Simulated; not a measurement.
# S16Cu2Fe2Cr8, BLYP: a self-consistent calculation at fixed positions

Program: an electronic-structure code (development build), plane waves with its own PAW datasets. The cell is disordered. It was generated, and needn't be a real material.

## Input

Lengths are in Å, energies in eV and positions fractional. Keys for the starting density, mixing and convergence are left out.

```yaml
crystal:
  lattice:
    - [7.951015, 0.100368, 0.757187]
    - [-0.755955, 7.039863, 0.233969]
    - [0.530726, -0.20032, 8.899071]
  atoms:
    - { symbol: S, position: [0.775256, 0.281858, 0.104091] }
    - { symbol: S, position: [0.422305, 0.784578, 0.729432] }
    - { symbol: S, position: [0.741563, 0.512585, 0.630522] }
    - { symbol: S, position: [0.010979, 0.436908, 0.640614] }
    - { symbol: S, position: [0.385833, 0.300196, 0.46267] }
    - { symbol: S, position: [0.077003, 0.720831, 0.264707] }
    - { symbol: S, position: [0.689549, 0.678068, 0.101476] }
    - { symbol: S, position: [0.422239, 0.73771, 0.238709] }
    - { symbol: S, position: [0.47344, 0.328391, 0.11882] }
    - { symbol: S, position: [0.442448, 0.451735, 0.702832] }
    - { symbol: S, position: [0.887541, 0.077779, 0.875384] }
    - { symbol: S, position: [0.668978, 0.722779, 0.838354] }
    - { symbol: S, position: [0.304342, 0.97537, 0.522741] }
    - { symbol: S, position: [0.490362, 0.128274, 0.666444] }
    - { symbol: S, position: [0.236856, 0.444185, 0.278689] }
    - { symbol: S, position: [0.97774, 0.749124, 0.540737] }
    - { symbol: Cu, position: [0.648545, 0.29755, 0.859847] }
    - { symbol: Cu, position: [0.92598, 0.560288, 0.906759] }
    - { symbol: Fe, position: [0.755063, 0.977346, 0.633128] }
    - { symbol: Fe, position: [0.183709, 0.196987, 0.733403] }
    - { symbol: Cr, position: [0.626883, 0.091886, 0.352142] }
    - { symbol: Cr, position: [0.281074, 0.626408, 0.516122] }
    - { symbol: Cr, position: [0.271574, 0.044661, 0.24346] }
    - { symbol: Cr, position: [0.339348, 0.012614, 0.940484] }
    - { symbol: Cr, position: [0.03963, 0.144383, 0.470077] }
    - { symbol: Cr, position: [0.641084, 0.708056, 0.426736] }
    - { symbol: Cr, position: [0.866336, 0.421965, 0.351643] }
    - { symbol: Cr, position: [0.153282, 0.341798, 0.023379] }
kpoints:
  mp_grid: { grid: [3, 3, 2], shift: [0.5, 0.0, 0.0] }
magnetization:
  spin_polarized: false
scf:
  occupations: { method: fermi_dirac }
  lower_state_search: "off"
hamiltonian:
  pseudopotentials: { kind: paw }
  xc: blyp
basis:
  ecutwfc: 420
```

## Result

- Free energy: -63799.2478 eV per cell, -2278.5446 eV per atom (its zero depends on the PAW datasets)
- Energy extrapolated to zero smearing: -63798.4789 eV per cell
- Valence electrons: 278
- k-points at the start of the run: 10
- Spin: not polarised

Electrons near each atom are the smooth valence density's integral over a sphere (radii in Å: S 1.32, Cu 1.40, Fe 1.40, Cr 1.40). The spheres may overlap, only waves up to 11 Å⁻¹ are summed, and the values aren't ionic charges.

| Atom | Electrons |
|---|---|
| S 1 | 5.24 |
| S 2 | 5.39 |
| S 3 | 5.52 |
| S 4 | 5.44 |
| S 5 | 5.46 |
| S 6 | 5.21 |
| S 7 | 5.19 |
| S 8 | 5.31 |
| S 9 | 5.28 |
| S 10 | 5.43 |
| S 11 | 5.11 |
| S 12 | 5.30 |
| S 13 | 5.51 |
| S 14 | 5.55 |
| S 15 | 5.42 |
| S 16 | 5.30 |
| Cu 17 | 18.41 |
| Cu 18 | 18.25 |
| Fe 19 | 15.42 |
| Fe 20 | 15.48 |
| Cr 21 | 12.89 |
| Cr 22 | 13.31 |
| Cr 23 | 13.14 |
| Cr 24 | 12.92 |
| Cr 25 | 13.05 |
| Cr 26 | 12.99 |
| Cr 27 | 12.98 |
| Cr 28 | 12.83 |

Long-wave Fourier components of the smooth valence density, as its integral over the cell times exp(-iG·r), in electrons:

| h k l | d, Å | Re | Im |
|---|---|---|---|
| 0 0 1 | 8.810 | -22.4 | 18.6 |
| 1 0 0 | 7.859 | -2.50 | 2.22 |
| 0 1 0 | 7.054 | -3.85 | -34.1 |
| 1 0 1 | 6.375 | -10.5 | 2.69 |
| 0 1 1 | 5.557 | -5.42 | -19.0 |
| 1 -1 0 | 5.508 | -10.7 | -8.76 |
| 1 0 -1 | 5.460 | 14.7 | -3.86 |
| 0 1 -1 | 5.457 | -25.5 | -19.7 |
| 1 1 0 | 5.024 | -34.4 | -24.3 |
| 1 -1 1 | 4.881 | -11.1 | -25.2 |
| 1 1 1 | 4.591 | -24.7 | -8.95 |
| 1 -1 -1 | 4.485 | -13.6 | -43.6 |
| 0 0 2 | 4.405 | 8.38 | 32.9 |
| 1 1 -1 | 4.168 | -6.49 | -5.10 |

This state isn't known to be the ground state.
